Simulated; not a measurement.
# O6PtK2H6, PBE: a self-consistent calculation at fixed positions

Program: an electronic-structure code (development build), plane waves with its own PAW datasets. The cell is a known structure type with other elements put in, at an estimated volume. It was generated, and needn't be a real material.

## Input

Lengths are in Å, energies in eV and positions fractional. Keys for the starting density, mixing and convergence are left out.

```yaml
crystal:
  lattice:
    - [3.132605, 5.425827, 0.0]
    - [-3.132605, 5.425827, 0.0]
    - [0.0, 0.0, 5.109085]
  atoms:
    - { symbol: O, position: [0.296, 0.727, 0.256] }
    - { symbol: O, position: [0.977, 0.296, 0.256] }
    - { symbol: O, position: [0.727, 0.977, 0.256] }
    - { symbol: O, position: [0.704, 0.273, 0.744] }
    - { symbol: O, position: [0.023, 0.704, 0.744] }
    - { symbol: O, position: [0.273, 0.023, 0.744] }
    - { symbol: Pt, position: [0.0, 0.0, 0.0] }
    - { symbol: K, position: [0.3333, 0.3334, 0.0] }
    - { symbol: K, position: [0.6667, 0.6666, 0.0] }
    - { symbol: H, position: [0.346, 0.803, 0.404] }
    - { symbol: H, position: [0.851, 0.346, 0.404] }
    - { symbol: H, position: [0.803, 0.851, 0.404] }
    - { symbol: H, position: [0.654, 0.197, 0.596] }
    - { symbol: H, position: [0.149, 0.654, 0.596] }
    - { symbol: H, position: [0.197, 0.149, 0.596] }
kpoints:
  mp_grid: { grid: [4, 4, 4], shift: [0.0, 0.0, 0.0] }
magnetization:
  spin_polarized: false
scf:
  occupations: { method: fermi_dirac, width: 0.0161 }
  lower_state_search: "off"
hamiltonian:
  pseudopotentials: { kind: paw }
  xc: pbe
basis:
  ecutwfc: 420
```

## Result

- Free energy: -19097.9156 eV per cell, -1273.1944 eV per atom (its zero depends on the PAW datasets)
- Energy extrapolated to zero smearing: -19097.9156 eV per cell
- Valence electrons: 78
- k-points at the start of the run: 36
- Spin: not polarised

Electrons near each atom are the smooth valence density's integral over a sphere (radii in Å: O 0.95, Pt 1.40, K 1.40, H 0.66). The spheres may overlap, only waves up to 11 Å⁻¹ are summed, and the values aren't ionic charges.

| Atom | Electrons |
|---|---|
| O 1 | 5.71 |
| O 2 | 5.71 |
| O 3 | 5.71 |
| O 4 | 5.71 |
| O 5 | 5.71 |
| O 6 | 5.71 |
| Pt 7 | 16.59 |
| K 8 | 7.95 |
| K 9 | 7.95 |
| H 10 | 0.92 |
| H 11 | 0.92 |
| H 12 | 0.92 |
| H 13 | 0.92 |
| H 14 | 0.92 |
| H 15 | 0.92 |

Long-wave Fourier components of the smooth valence density, as the integral over the cell of the density times exp(-iG·r), in electrons:

| h k l | d, Å | Re | Im |
|---|---|---|---|
| 0 1 0 | 5.426 | 14.6 | 0.00 |
| 1 0 0 | 5.426 | 14.6 | 0.00 |
| 1 1 0 | 5.426 | 14.6 | 0.00 |
| 0 0 1 | 5.109 | 24.0 | 0.00 |
| 0 1 1 | 3.720 | 8.22 | 0.00 |
| 0 1 -1 | 3.720 | 3.44 | 0.00 |
| 1 0 1 | 3.720 | 8.22 | 0.00 |
| 1 0 -1 | 3.720 | 3.45 | 0.00 |
| 1 1 1 | 3.720 | 3.45 | 0.00 |
| 1 1 -1 | 3.720 | 8.22 | 0.00 |
| 1 -1 0 | 3.133 | 8.23 | 0.00 |
| 1 2 0 | 3.133 | 8.23 | 0.00 |
| 2 1 0 | 3.133 | 8.23 | 0.00 |
| 0 2 0 | 2.713 | -3.23 | 0.00 |

This state isn't known to be the ground state.
